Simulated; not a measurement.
# BaSnAg2Se4, PBE: a self-consistent calculation at fixed positions

Program: an electronic-structure code (development build), plane waves with its own PAW datasets. The cell matches entry 4000566 of the Crystallography Open Database, at 0.996 times its volume per atom.

## Input

Lengths are in Å, energies in eV and positions fractional. Keys for the starting density, mixing and convergence are left out.

```yaml
crystal:
  lattice:
    - [-3.552837, 3.744575, 4.163052]
    - [3.552837, -3.744575, 4.163052]
    - [3.552837, 3.744575, -4.163052]
  atoms:
    - { symbol: Ba, position: [0.0, 0.0, 0.0] }
    - { symbol: Sn, position: [0.5, 0.5, 0.0] }
    - { symbol: Ag, position: [0.69269, 0.19269, 0.5] }
    - { symbol: Ag, position: [0.30731, 0.80731, 0.5] }
    - { symbol: Se, position: [0.52386, 0.53313, 0.40103] }
    - { symbol: Se, position: [0.1321, 0.12283, 0.59897] }
    - { symbol: Se, position: [0.47614, 0.87717, 0.00927] }
    - { symbol: Se, position: [0.8679, 0.46687, 0.99073] }
kpoints:
  mp_grid: { grid: [3, 4, 4], shift: [0.0, 0.0, 0.5] }
magnetization:
  spin_polarized: false
scf:
  occupations: { method: fermi_dirac }
  lower_state_search: "off"
hamiltonian:
  pseudopotentials: { kind: paw }
  xc: pbe
basis:
  ecutwfc: 420
```

## Result

- Free energy: -49036.9941 eV per cell, -6129.6243 eV per atom (its zero depends on the PAW datasets)
- Energy extrapolated to zero smearing: -49036.9922 eV per cell
- Valence electrons: 126
- k-points at the start of the run: 24
- Spin: not polarised

Electrons near each atom are the smooth valence density's integral over a sphere (radii in Å: Ba 1.40, Sn 1.40, Ag 1.40, Se 1.40). The spheres may overlap, only waves up to 11 Å⁻¹ are summed, and the values aren't ionic charges.

| Atom | Electrons |
|---|---|
| Ba 1 | 7.30 |
| Sn 2 | 12.38 |
| Ag 3 | 18.01 |
| Ag 4 | 18.02 |
| Se 5 | 15.08 |
| Se 6 | 15.08 |
| Se 7 | 15.08 |
| Se 8 | 15.08 |

Long-wave Fourier components of the smooth valence density, as its integral over the cell times exp(-iG·r), in electrons:

| h k l | d, Å | Re | Im |
|---|---|---|---|
| 0 1 -1 | 5.568 | -25.3 | 0.00 |
| 1 0 0 | 5.568 | -25.3 | 0.00 |
| 1 0 -1 | 5.405 | -0.29 | 0.00 |
| 0 1 0 | 5.405 | -0.29 | 0.00 |
| 0 0 1 | 5.155 | -9.84 | 0.00 |
| 1 -1 0 | 5.155 | -9.84 | 0.00 |
| 1 1 -1 | 4.163 | -36.0 | 0.00 |
| 1 -1 1 | 3.745 | 4.77 | 0.00 |
| 1 -1 -1 | 3.553 | 1.05 | 0.00 |
| 1 1 0 | 3.239 | 30.1 | -34.4 |
| 1 1 -2 | 3.239 | 30.1 | -34.4 |
| 2 0 -1 | 3.239 | 30.1 | 34.4 |
| 0 2 -1 | 3.239 | 30.1 | 34.4 |
| 0 1 -2 | 3.078 | 8.90 | 23.7 |

This state isn't known to be the ground state.
